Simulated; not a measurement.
# GdReGa3, r2SCAN +U: a self-consistent calculation at fixed positions

Program: an electronic-structure code (development build), plane waves with its own PAW datasets. The cell is a known structure type with other elements put in, at an estimated volume. It was generated, and needn't be a real material.

## Input

Lengths are in Å, energies in eV and positions fractional. Keys for the starting density, mixing and convergence are left out.

```yaml
crystal:
  lattice:
    - [0.0, 4.15169127, 0.0]
    - [4.15169127, 0.0, 0.0]
    - [2.07584513, 2.07584513, -5.30814766]
  atoms:
    - { symbol: Gd, position: [0.11609, 0.11609, 0.76782] }
    - { symbol: Re, position: [0.5141, 0.5141, 0.9718] }
    - { symbol: Ga, position: [0.86627, 0.36627, 0.26746] }
    - { symbol: Ga, position: [0.36627, 0.86627, 0.26746] }
    - { symbol: Ga, position: [0.7359, 0.7359, 0.5282] }
kpoints:
  mp_grid: { grid: [5, 5, 4], shift: [0.0, 0.0, 0.0] }
magnetization:
  spin_polarized: true
scf:
  occupations: { method: fermi_dirac, width: 0.1106 }
hamiltonian:
  pseudopotentials: { kind: paw }
  xc: r2scan
  hubbard:
    projectors: all-electron-ortho-atomic
    sites:
      - { species: Gd, l: f, u_eff: 2.04 }
      - { species: Re, l: d, u_eff: 2.5 }
basis:
  ecutwfc: 500
```

## Result

- Free energy: -31595.4380 eV per cell, -6319.0876 eV per atom (its zero depends on the PAW datasets)
- Energy extrapolated to zero smearing: -31595.3915 eV per cell
- Valence electrons: 72
- k-points at the start of the run: 33
- Spin: collinear
- Total spin moment of the cell: about 5.8 μB

Electrons near each atom are the smooth valence density's integral over a sphere (radii in Å: Gd 1.40, Re 1.40, Ga 1.40). The spheres may overlap, only waves up to 11 Å⁻¹ are summed, and the values aren't ionic charges. The spin moments are the program's own, from other spheres that don't overlap.

| Atom | Electrons | Spin moment, μB |
|---|---|---|
| Gd 1 | 15.64 | 7.13 |
| Re 2 | 13.90 | -1.02 |
| Ga 3 | 12.34 | -0.01 |
| Ga 4 | 12.34 | -0.01 |
| Ga 5 | 12.68 | -0.01 |

Long-wave Fourier components of the smooth valence density, as its integral over the cell times exp(-iG·r), in electrons:

| h k l | d, Å | Re | Im |
|---|---|---|---|
| 0 0 1 | 5.308 | 0.12 | -3.83 |
| 0 1 0 | 3.866 | -2.01 | 2.88 |
| 0 1 1 | 3.866 | -2.00 | -2.88 |
| 1 0 0 | 3.866 | -2.01 | 2.88 |
| 1 0 1 | 3.866 | -2.00 | -2.88 |
| 1 1 1 | 2.936 | 9.19 | 0.00 |
| 1 -1 0 | 2.936 | 9.19 | 0.00 |
| 0 1 2 | 2.693 | -10.2 | 14.0 |
| 0 1 -1 | 2.693 | -10.2 | -14.0 |
| 1 0 2 | 2.693 | -10.2 | 14.0 |
| 1 0 -1 | 2.693 | -10.2 | -14.0 |
| 0 0 2 | 2.654 | -10.9 | 5.32 |
| 1 1 0 | 2.569 | 1.33 | -28.0 |
| 1 1 2 | 2.569 | 1.33 | 28.0 |

This state isn't known to be the ground state.
